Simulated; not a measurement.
# F2Se2Ce2, PBE: a self-consistent calculation at fixed positions

Program: an electronic-structure code (development build), plane waves with its own PAW datasets. The cell is a known structure type with other elements put in, then strained and with its atoms displaced. It was generated, and needn't be a real material.

## Input

Lengths are in Å, energies in eV and positions fractional. Keys for the starting density, mixing and convergence are left out.

```yaml
crystal:
  lattice:
    - [3.999089, 0.049612, -0.009433]
    - [0.049612, 3.923122, 0.037691]
    - [-0.017157, 0.068553, 7.270171]
  atoms:
    - { symbol: F, position: [0.752974, 0.256512, 0.003114] }
    - { symbol: F, position: [0.254946, 0.732477, 0.982755] }
    - { symbol: Se, position: [0.249089, 0.263319, 0.647111] }
    - { symbol: Se, position: [0.767139, 0.749168, 0.350704] }
    - { symbol: Ce, position: [0.233043, 0.243841, 0.219739] }
    - { symbol: Ce, position: [0.751596, 0.731659, 0.773517] }
kpoints:
  mp_grid: { grid: [5, 5, 3], shift: [0.5, 0.0, 0.0] }
magnetization:
  spin_polarized: false
scf:
  occupations: { method: fermi_dirac }
  lower_state_search: "off"
hamiltonian:
  pseudopotentials: { kind: paw }
  xc: pbe
basis:
  ecutwfc: 420
```

## Result

- Free energy: -25717.0609 eV per cell, -4286.1768 eV per atom (its zero depends on the PAW datasets)
- Energy extrapolated to zero smearing: -25716.7872 eV per cell
- Valence electrons: 70
- k-points at the start of the run: 38
- Spin: not polarised

Electrons near each atom are the smooth valence density's integral over a sphere (radii in Å: F 0.96, Se 1.40, Ce 1.40). The spheres may overlap, only waves up to 11 Å⁻¹ are summed, and the values aren't ionic charges.

| Atom | Electrons |
|---|---|
| F 1 | 6.72 |
| F 2 | 6.72 |
| Se 3 | 15.19 |
| Se 4 | 15.18 |
| Ce 5 | 9.29 |
| Ce 6 | 9.29 |

Long-wave Fourier components of the smooth valence density, as its integral over the cell times exp(-iG·r), in electrons:

| h k l | d, Å | Re | Im |
|---|---|---|---|
| 0 0 1 | 7.269 | -1.13 | 0.55 |
| 1 0 0 | 3.998 | 2.16 | -0.04 |
| 0 1 0 | 3.922 | -2.55 | -0.03 |
| 0 0 2 | 3.635 | -6.85 | 0.46 |
| 1 0 -1 | 3.511 | -9.41 | 1.54 |
| 1 0 1 | 3.496 | 7.92 | -1.59 |
| 0 1 1 | 3.479 | 6.93 | -1.89 |
| 0 1 -1 | 3.424 | -7.60 | 1.48 |
| 1 1 0 | 2.836 | -18.6 | 0.97 |
| 1 -1 0 | 2.765 | 18.0 | 0.16 |
| 1 0 -2 | 2.696 | 19.7 | -1.07 |
| 0 1 2 | 2.692 | -23.4 | -0.02 |
| 1 0 2 | 2.683 | -21.3 | 0.56 |
| 1 1 1 | 2.651 | 20.8 | -0.68 |

This state isn't known to be the ground state.
